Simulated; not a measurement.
# H12Pt3Na6, r2SCAN: a self-consistent calculation at fixed positions

Program: an electronic-structure code (development build), plane waves with its own PAW datasets. The cell is a slab in vacuum. It was generated, and needn't be a real material.

## Input

Lengths are in Å, energies in eV and positions fractional. Keys for the starting density, mixing and convergence are left out.

```yaml
crystal:
  lattice:
    - [5.028277, 0.0, 0.0]
    - [-2.289595, 4.413722, 0.0]
    - [0.0, 0.0, 27.3937932]
  atoms:
    - { symbol: H, position: [0.541133, 0.965972, 0.38200073] }
    - { symbol: H, position: [0.880625, 0.56795, 0.53000012] }
    - { symbol: H, position: [0.299876, 0.22353, 0.6763854] }
    - { symbol: H, position: [0.320336, 0.121375, 0.31648892] }
    - { symbol: H, position: [0.713121, 0.71591, 0.46074496] }
    - { symbol: H, position: [0.132255, 0.364895, 0.61538889] }
    - { symbol: H, position: [0.914789, 0.678433, 0.31599343] }
    - { symbol: H, position: [0.296149, 0.306428, 0.46332815] }
    - { symbol: H, position: [0.651771, 0.930076, 0.61110699] }
    - { symbol: H, position: [0.056776, 0.538375, 0.37379495] }
    - { symbol: H, position: [0.471382, 0.126172, 0.52158965] }
    - { symbol: H, position: [0.851344, 0.805823, 0.67973449] }
    - { symbol: Pt, position: [0.19737, 0.824768, 0.33936677] }
    - { symbol: Pt, position: [0.581239, 0.429045, 0.49383018] }
    - { symbol: Pt, position: [0.024344, 0.125823, 0.64690456] }
    - { symbol: Na, position: [0.530456, 0.455181, 0.37896284] }
    - { symbol: Na, position: [0.935966, 0.107143, 0.52975313] }
    - { symbol: Na, position: [0.329829, 0.743703, 0.68971073] }
    - { symbol: Na, position: [0.861704, 0.16556, 0.31028927] }
    - { symbol: Na, position: [0.238031, 0.789136, 0.46191419] }
    - { symbol: Na, position: [0.644892, 0.413163, 0.60762875] }
kpoints:
  mp_grid: { grid: [4, 4, 1], shift: [0.0, 0.5, 0.0] }
magnetization:
  spin_polarized: false
scf:
  occupations: { method: fermi_dirac }
  lower_state_search: "off"
hamiltonian:
  pseudopotentials: { kind: paw }
  xc: r2scan
efield:
  axis: 3
  dipole_correction: true
basis:
  ecutwfc: 500
```

## Result

- Free energy: -46738.8471 eV per cell, -2225.6594 eV per atom (its zero depends on the PAW datasets)
- Energy extrapolated to zero smearing: -46738.8471 eV per cell
- Valence electrons: 120
- k-points at the start of the run: 8
- Spin: not polarised

Electrons near each atom are the smooth valence density's integral over a sphere (radii in Å: H 0.66, Pt 1.40, Na 1.40). The spheres may overlap, only waves up to 11 Å⁻¹ are summed, and the values aren't ionic charges.

| Atom | Electrons |
|---|---|
| H 1 | 0.62 |
| H 2 | 0.72 |
| H 3 | 0.83 |
| H 4 | 0.87 |
| H 5 | 0.77 |
| H 6 | 0.98 |
| H 7 | 0.90 |
| H 8 | 0.80 |
| H 9 | 0.62 |
| H 10 | 0.76 |
| H 11 | 0.79 |
| H 12 | 0.70 |
| Pt 13 | 17.69 |
| Pt 14 | 17.66 |
| Pt 15 | 17.64 |
| Na 16 | 8.26 |
| Na 17 | 8.26 |
| Na 18 | 8.19 |
| Na 19 | 8.24 |
| Na 20 | 8.27 |
| Na 21 | 8.26 |

Long-wave Fourier components of the smooth valence density, as the integral over the cell of the density times exp(-iG·r), in electrons:

| h k l | d, Å | Re | Im |
|---|---|---|---|
| 0 0 1 | 27.394 | -84.4 | -2.86 |
| 0 0 2 | 13.697 | 12.2 | 1.50 |
| 0 0 3 | 9.131 | 30.1 | 2.47 |
| 0 0 4 | 6.848 | -13.8 | -3.23 |
| 0 0 5 | 5.479 | -29.3 | -2.05 |
| 0 0 6 | 4.566 | 50.5 | 9.49 |
| 1 0 0 | 4.463 | 3.02 | -6.76 |
| 0 1 0 | 4.414 | 1.47 | -5.90 |
| 1 0 1 | 4.405 | -0.41 | 3.66 |
| 1 0 -1 | 4.405 | 6.50 | -3.05 |
| 0 1 1 | 4.357 | 14.6 | 8.38 |
| 0 1 -1 | 4.357 | -4.95 | 6.13 |
| 1 -1 0 | 4.273 | 5.91 | -10.5 |
| 1 0 2 | 4.244 | -4.30 | 2.27 |

This state isn't known to be the ground state.
